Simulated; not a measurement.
# K6S8Sb2, r2SCAN: a self-consistent calculation at fixed positions

Program: an electronic-structure code (development build), plane waves with its own PAW datasets. The cell matches entry 8103946 of the Crystallography Open Database, at 0.965 times its volume per atom.

## Input

Lengths are in Å, energies in eV and positions fractional. Keys for the starting density, mixing and convergence are left out.

```yaml
crystal:
  lattice:
    - [5.29313293, 5.57824661, 0.0]
    - [5.29313293, -5.57824661, 0.0]
    - [0.0, 0.0, -7.61475875]
  atoms:
    - { symbol: K, position: [0.1931, 0.2533, 0.5114] }
    - { symbol: K, position: [0.8069, 0.7467, 0.0114] }
    - { symbol: K, position: [0.7467, 0.8069, 0.5114] }
    - { symbol: K, position: [0.2533, 0.1931, 0.0114] }
    - { symbol: S, position: [0.571, 0.429, 0.1639] }
    - { symbol: S, position: [0.429, 0.571, 0.6639] }
    - { symbol: S, position: [0.9091, 0.0909, 0.2235] }
    - { symbol: S, position: [0.0909, 0.9091, 0.7235] }
    - { symbol: K, position: [0.7007, 0.2993, 0.5192] }
    - { symbol: K, position: [0.2993, 0.7007, 0.0192] }
    - { symbol: S, position: [0.947, 0.4086, 0.8444] }
    - { symbol: S, position: [0.053, 0.5914, 0.3444] }
    - { symbol: S, position: [0.5914, 0.053, 0.8444] }
    - { symbol: S, position: [0.4086, 0.947, 0.3444] }
    - { symbol: Sb, position: [0.75467, 0.24533, 0.0196] }
    - { symbol: Sb, position: [0.24533, 0.75467, 0.5196] }
kpoints:
  mp_grid: { grid: [3, 3, 3], shift: [0.5, 0.5, 0.5] }
magnetization:
  spin_polarized: false
scf:
  occupations: { method: fermi_dirac }
  lower_state_search: "off"
hamiltonian:
  pseudopotentials: { kind: paw }
  xc: r2scan
basis:
  ecutwfc: 500
```

## Result

- Free energy: -29516.6983 eV per cell, -1844.7936 eV per atom (its zero depends on the PAW datasets)
- Energy extrapolated to zero smearing: -29516.6983 eV per cell
- Valence electrons: 132
- k-points at the start of the run: 8
- Spin: not polarised

Electrons near each atom are the smooth valence density's integral over a sphere (radii in Å: K 1.40, S 1.32, Sb 1.40). The spheres may overlap, only waves up to 11 Å⁻¹ are summed, and the values aren't ionic charges.

| Atom | Electrons |
|---|---|
| K 1 | 7.84 |
| K 2 | 7.84 |
| K 3 | 7.84 |
| K 4 | 7.84 |
| S 5 | 5.38 |
| S 6 | 5.38 |
| S 7 | 5.38 |
| S 8 | 5.38 |
| K 9 | 7.85 |
| K 10 | 7.85 |
| S 11 | 5.37 |
| S 12 | 5.37 |
| S 13 | 5.37 |
| S 14 | 5.37 |
| Sb 15 | 13.38 |
| Sb 16 | 13.38 |

Long-wave Fourier components of the smooth valence density, as the integral over the cell of the density times exp(-iG·r), in electrons:

| h k l | d, Å | Re | Im |
|---|---|---|---|
| 0 1 0 | 7.679 | 1.67 | 0.00 |
| 1 0 0 | 7.679 | 1.67 | 0.00 |
| 1 -1 0 | 5.578 | -18.2 | 0.00 |
| 0 1 1 | 5.407 | -3.01 | -17.3 |
| 0 1 -1 | 5.407 | 3.01 | -17.3 |
| 1 0 1 | 5.407 | 3.01 | 17.3 |
| 1 0 -1 | 5.407 | -3.01 | 17.3 |
| 1 1 0 | 5.293 | 18.8 | 0.00 |
| 1 -1 1 | 4.500 | -1.05 | -0.68 |
| 1 -1 -1 | 4.500 | 1.05 | -0.68 |
| 0 2 0 | 3.840 | -35.2 | 0.00 |
| 2 0 0 | 3.840 | -35.2 | 0.00 |
| 0 0 2 | 3.807 | 39.7 | -6.55 |
| 1 -2 0 | 3.509 | 6.04 | 0.00 |

This state isn't known to be the ground state.
